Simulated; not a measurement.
# Ir6Ge3La2, a composed functional +U: a self-consistent calculation at fixed positions

Program: an electronic-structure code (development build), plane waves with its own PAW datasets. The cell is a known structure type with other elements put in, then strained and with its atoms displaced. It was generated, and needn't be a real material.

## Input

Lengths are in Å, energies in eV and positions fractional. Keys for the starting density, mixing and convergence are left out.

```yaml
crystal:
  lattice:
    - [7.66515, 0.203355, 0.002455]
    - [-3.656464, 6.43843, -0.165386]
    - [0.001322, -0.102036, 4.158451]
  atoms:
    - { symbol: Ir, position: [0.179035, 0.994596, 0.996302] }
    - { symbol: Ir, position: [0.818573, 0.820586, 0.995626] }
    - { symbol: Ir, position: [0.997272, 0.189233, 0.996523] }
    - { symbol: Ge, position: [0.375027, 0.992759, 0.497421] }
    - { symbol: Ge, position: [0.630847, 0.634369, 0.500954] }
    - { symbol: Ge, position: [0.003599, 0.375249, 0.496152] }
    - { symbol: La, position: [0.324248, 0.659382, 0.995189] }
    - { symbol: La, position: [0.671074, 0.3182, 0.00211] }
    - { symbol: Ir, position: [0.710609, 0.999012, 0.505568] }
    - { symbol: Ir, position: [0.280893, 0.281547, 0.500083] }
    - { symbol: Ir, position: [0.98898, 0.703141, 0.502307] }
kpoints:
  mp_grid: { grid: [3, 3, 4], shift: [0.0, 0.0, 0.0] }
magnetization:
  spin_polarized: false
scf:
  occupations: { method: gaussian, width: 0.0958 }
  lower_state_search: "off"
hamiltonian:
  pseudopotentials: { kind: paw }
  xc: { exchange: rpbe, correlation: vwn5 }
  hubbard:
    projectors: atomic
    sites: [{ species: Ir, l: d, u: 3.81, j: 0.53 }]
basis:
  ecutwfc: 420
```

## Result

- Free energy: -97889.6459 eV per cell, -8899.0587 eV per atom (its zero depends on the PAW datasets)
- Energy extrapolated to zero smearing: -97889.6248 eV per cell
- Valence electrons: 166
- k-points at the start of the run: 19
- Spin: not polarised

Electrons near each atom are the smooth valence density's integral over a sphere (radii in Å: Ir 1.40, Ge 1.40, La 1.40). The spheres may overlap, only waves up to 11 Å⁻¹ are summed, and the values aren't ionic charges.

| Atom | Electrons |
|---|---|
| Ir 1 | 16.34 |
| Ir 2 | 16.36 |
| Ir 3 | 16.41 |
| Ge 4 | 13.27 |
| Ge 5 | 13.32 |
| Ge 6 | 13.46 |
| La 7 | 8.28 |
| La 8 | 8.26 |
| Ir 9 | 16.15 |
| Ir 10 | 16.07 |
| Ir 11 | 16.10 |

Eigenvalues of the Hubbard occupation matrices (for one spin):

- Ir 1 5d: 0.80 0.83 0.89 0.89 0.95
- Ir 2 5d: 0.81 0.82 0.89 0.90 0.94
- Ir 3 5d: 0.81 0.85 0.89 0.89 0.95
- Ir 9 5d: 0.86 0.87 0.90 0.91 0.91
- Ir 10 5d: 0.85 0.86 0.90 0.91 0.91
- Ir 11 5d: 0.85 0.86 0.90 0.90 0.91

Long-wave Fourier components of the smooth valence density, as its integral over the cell times exp(-iG·r), in electrons:

| h k l | d, Å | Re | Im |
|---|---|---|---|
| 1 0 0 | 6.764 | 23.6 | 1.15 |
| 0 1 0 | 6.527 | 22.0 | 0.40 |
| 1 -1 0 | 6.456 | 19.6 | 1.89 |
| 0 0 1 | 4.155 | -21.4 | 1.28 |
| 1 1 0 | 3.873 | -21.4 | -10.2 |
| 2 -1 0 | 3.828 | -17.3 | 9.75 |
| 1 -2 0 | 3.699 | -19.6 | -11.5 |
| 0 1 -1 | 3.586 | 14.6 | -1.74 |
| 1 0 -1 | 3.578 | 14.7 | -0.84 |
| 1 -1 1 | 3.537 | 12.5 | 0.65 |
| 1 0 1 | 3.504 | 13.7 | -0.14 |
| 1 -1 -1 | 3.452 | 13.0 | -0.78 |
| 0 1 1 | 3.429 | 13.1 | -0.18 |
| 2 0 0 | 3.382 | -8.19 | 0.05 |

This state isn't known to be the ground state.
